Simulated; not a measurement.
# AlTl2Y3Mg3, LDA with spin-orbit coupling: a self-consistent calculation at fixed positions

Program: an electronic-structure code (development build), plane waves with its own PAW datasets. The cell is a crystal's, with a point defect. It was generated, and needn't be a real material.

## Input

Lengths are in Å, energies in eV and positions fractional. Keys for the starting density, mixing and convergence are left out.

```yaml
crystal:
  lattice:
    - [3.726027, 6.327649, -0.046329]
    - [-3.58918, 6.24864, -0.02818]
    - [-0.01112, -0.026358, 4.731473]
  atoms:
    - { symbol: Al, position: [0.310555, 0.321214, 0.504361] }
    - { symbol: Tl, position: [0.6699, 0.65708, 0.50571] }
    - { symbol: "Y", position: [0.587662, 0.404389, 0.994953] }
    - { symbol: "Y", position: [0.423611, 0.982632, 0.998947] }
    - { symbol: "Y", position: [0.014889, 0.566602, 0.976105] }
    - { symbol: Tl, position: [0.026718, 0.976331, 0.976109] }
    - { symbol: Mg, position: [0.267188, 0.724057, 0.496587] }
    - { symbol: Mg, position: [0.763461, 0.980104, 0.479168] }
    - { symbol: Mg, position: [0.003062, 0.242315, 0.490853] }
kpoints:
  mp_grid: { grid: [3, 3, 4], shift: [0.0, 0.0, 0.0] }
magnetization:
  noncollinear: true
  spin_orbit: true
scf:
  occupations: { method: fermi_dirac }
hamiltonian:
  pseudopotentials: { kind: paw_fr }
  xc: lda
basis:
  ecutwfc: 420
```

## Result

- Free energy: -39821.6345 eV per cell, -4424.6261 eV per atom (its zero depends on the PAW datasets)
- Energy extrapolated to zero smearing: -39821.5843 eV per cell
- Valence electrons: 92
- k-points at the start of the run: 19
- Spin: spinor wavefunctions, with every site's spin moment under 0.01 μB

Electrons near each atom are the smooth valence density's integral over a sphere (radii in Å: Al 1.40, Tl 1.40, Y 1.40, Mg 1.40). The spheres may overlap, only waves up to 11 Å⁻¹ are summed, and the values aren't ionic charges.

| Atom | Electrons |
|---|---|
| Al 1 | 2.10 |
| Tl 2 | 11.61 |
| Y 3 | 8.80 |
| Y 4 | 8.85 |
| Y 5 | 8.85 |
| Tl 6 | 11.57 |
| Mg 7 | 9.05 |
| Mg 8 | 8.98 |
| Mg 9 | 9.07 |

Long-wave Fourier components of the smooth valence density, as its integral over the cell times exp(-iG·r), in electrons:

| h k l | d, Å | Re | Im |
|---|---|---|---|
| 1 0 0 | 6.382 | 6.89 | 5.43 |
| 1 1 0 | 6.287 | 6.98 | -8.12 |
| 0 1 0 | 6.263 | 5.10 | 9.53 |
| 0 0 1 | 4.731 | -3.72 | 1.60 |
| 1 0 -1 | 3.819 | -0.39 | -9.39 |
| 1 1 -1 | 3.801 | 0.62 | 5.85 |
| 1 0 1 | 3.783 | 1.24 | -6.58 |
| 0 1 -1 | 3.778 | 2.93 | -5.19 |
| 0 1 1 | 3.772 | 1.20 | -7.10 |
| 1 1 1 | 3.760 | 1.33 | 6.40 |
| 2 1 0 | 3.671 | 1.85 | -3.76 |
| 1 -1 0 | 3.657 | 2.73 | 3.93 |
| 1 2 0 | 3.603 | 0.82 | 3.74 |
| 2 0 0 | 3.191 | 6.59 | -7.18 |

This state isn't known to be the ground state.
